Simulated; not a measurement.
# B3LiCa4N6, r2SCAN: a self-consistent calculation at fixed positions

Program: an electronic-structure code (development build), plane waves with its own PAW datasets. The cell matches entry 8103446 of the Crystallography Open Database, at 0.997 times its volume per atom.

## Input

Lengths are in Å, energies in eV and positions fractional. Keys for the starting density, mixing and convergence are left out.

```yaml
crystal:
  lattice:
    - [-3.553566, 3.553566, 3.553566]
    - [3.553566, -3.553566, 3.553566]
    - [3.553566, 3.553566, -3.553566]
  atoms:
    - { symbol: B, position: [0.0, 0.5, 0.5] }
    - { symbol: B, position: [0.5, 0.0, 0.5] }
    - { symbol: B, position: [0.5, 0.5, 0.0] }
    - { symbol: Li, position: [0.0, 0.0, 0.0] }
    - { symbol: Ca, position: [0.5, 0.5, 0.5] }
    - { symbol: Ca, position: [0.5, 0.0, 0.0] }
    - { symbol: Ca, position: [0.0, 0.0, 0.5] }
    - { symbol: Ca, position: [0.0, 0.5, 0.0] }
    - { symbol: "N", position: [0.0, 0.313, 0.313] }
    - { symbol: "N", position: [0.313, 0.0, 0.313] }
    - { symbol: "N", position: [0.0, 0.687, 0.687] }
    - { symbol: "N", position: [0.687, 0.0, 0.687] }
    - { symbol: "N", position: [0.313, 0.313, 0.0] }
    - { symbol: "N", position: [0.687, 0.687, 0.0] }
kpoints:
  mp_grid: { grid: [4, 4, 4], shift: [0.0, 0.0, 0.0] }
magnetization:
  spin_polarized: false
scf:
  occupations: { method: fermi_dirac, width: 0.0206 }
  lower_state_search: "off"
hamiltonian:
  pseudopotentials: { kind: paw }
  xc: r2scan
basis:
  ecutwfc: 500
```

## Result

- Free energy: -10289.1738 eV per cell, -734.9410 eV per atom (its zero depends on the PAW datasets)
- Energy extrapolated to zero smearing: -10289.1738 eV per cell
- Valence electrons: 82
- k-points at the start of the run: 8
- Spin: not polarised

Electrons near each atom are the smooth valence density's integral over a sphere (radii in Å: B 1.15, Li 1.40, Ca 1.40, N 1.02). The spheres may overlap, only waves up to 11 Å⁻¹ are summed, and the values aren't ionic charges.

| Atom | Electrons |
|---|---|
| B 1 | 4.54 |
| B 2 | 4.54 |
| B 3 | 4.54 |
| Li 4 | 3.13 |
| Ca 5 | 8.49 |
| Ca 6 | 8.49 |
| Ca 7 | 8.49 |
| Ca 8 | 8.49 |
| N 9 | 5.15 |
| N 10 | 5.15 |
| N 11 | 5.15 |
| N 12 | 5.15 |
| N 13 | 5.15 |
| N 14 | 5.15 |

Long-wave Fourier components of the smooth valence density, as its integral over the cell times exp(-iG·r), in electrons:

| h k l | d, Å | Re | Im |
|---|---|---|---|
| 0 0 1 | 5.026 | 2.43 | 0.00 |
| 0 1 0 | 5.026 | 2.43 | 0.00 |
| 0 1 -1 | 5.026 | 2.43 | 0.00 |
| 1 0 0 | 5.026 | 2.43 | 0.00 |
| 1 0 -1 | 5.026 | 2.43 | 0.00 |
| 1 -1 0 | 5.026 | 2.43 | 0.00 |
| 1 1 -1 | 3.554 | -8.35 | 0.00 |
| 1 -1 1 | 3.554 | -8.35 | 0.00 |
| 1 -1 -1 | 3.554 | -8.35 | 0.00 |
| 0 1 1 | 2.901 | -9.66 | 0.00 |
| 0 1 -2 | 2.901 | -9.66 | 0.00 |
| 0 2 -1 | 2.901 | -9.66 | 0.00 |
| 1 0 1 | 2.901 | -9.66 | 0.00 |
| 1 0 -2 | 2.901 | -9.66 | 0.00 |

This state isn't known to be the ground state.
